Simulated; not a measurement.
# Pd2, r2SCAN: a self-consistent calculation at fixed positions

Program: an electronic-structure code (development build), plane waves with its own PAW datasets. The system is an isolated atom, molecule or cluster in a periodic box.

## Input

Lengths are in Å, energies in eV and positions fractional. Keys for the starting density, mixing and convergence are left out.

```yaml
crystal:
  lattice:
    - [9.579392, 0.0, 0.0]
    - [0.0, 11.397175, 0.0]
    - [0.0, 0.0, 10.421028]
  atoms:
    - { symbol: Pd, position: [0.906425, 0.434826, 0.825068] }
    - { symbol: Pd, position: [0.896557, 0.596915, 0.671921] }
kpoints:
  mp_grid: { grid: [1, 1, 1], shift: [0.0, 0.0, 0.0] }
magnetization:
  spin_polarized: false
scf:
  occupations: { method: methfessel_paxton, width: 0.0612 }
  lower_state_search: "off"
hamiltonian:
  pseudopotentials: { kind: paw }
  xc: r2scan
basis:
  ecutwfc: 500
```

## Result

- Free energy: -13964.2170 eV per cell, -6982.1085 eV per atom (its zero depends on the PAW datasets)
- Energy extrapolated to zero smearing: -13964.2097 eV per cell
- Valence electrons: 36
- k-points at the start of the run: 1
- Spin: not polarised

Electrons near each atom are the smooth valence density's integral over a sphere (radii in Å: Pd 1.40). The spheres may overlap, only waves up to 11 Å⁻¹ are summed, and the values aren't ionic charges.

| Atom | Electrons |
|---|---|
| Pd 1 | 17.07 |
| Pd 2 | 17.07 |

Long-wave Fourier components of the smooth valence density, as its integral over the cell times exp(-iG·r), in electrons:

| h k l | d, Å | Re | Im |
|---|---|---|---|
| 0 1 0 | 11.397 | -30.3 | 3.03 |
| 0 0 1 | 10.421 | -0.29 | 30.7 |
| 1 0 0 | 9.579 | 28.0 | 19.9 |
| 0 1 1 | 7.691 | -3.01 | -33.3 |
| 0 1 -1 | 7.691 | 2.02 | 18.4 |
| 1 1 0 | 7.333 | -25.7 | -14.7 |
| 1 -1 0 | 7.333 | -21.5 | -18.8 |
| 1 0 1 | 7.053 | -17.0 | 23.3 |
| 1 0 -1 | 7.053 | 17.0 | -24.4 |
| 1 1 1 | 5.997 | 16.1 | -27.6 |
| 1 1 -1 | 5.997 | -9.04 | 16.2 |
| 1 -1 1 | 5.997 | 11.2 | -12.6 |
| 1 -1 -1 | 5.997 | -20.8 | 24.2 |
| 0 2 0 | 5.699 | 16.4 | -3.32 |

This state isn't known to be the ground state.
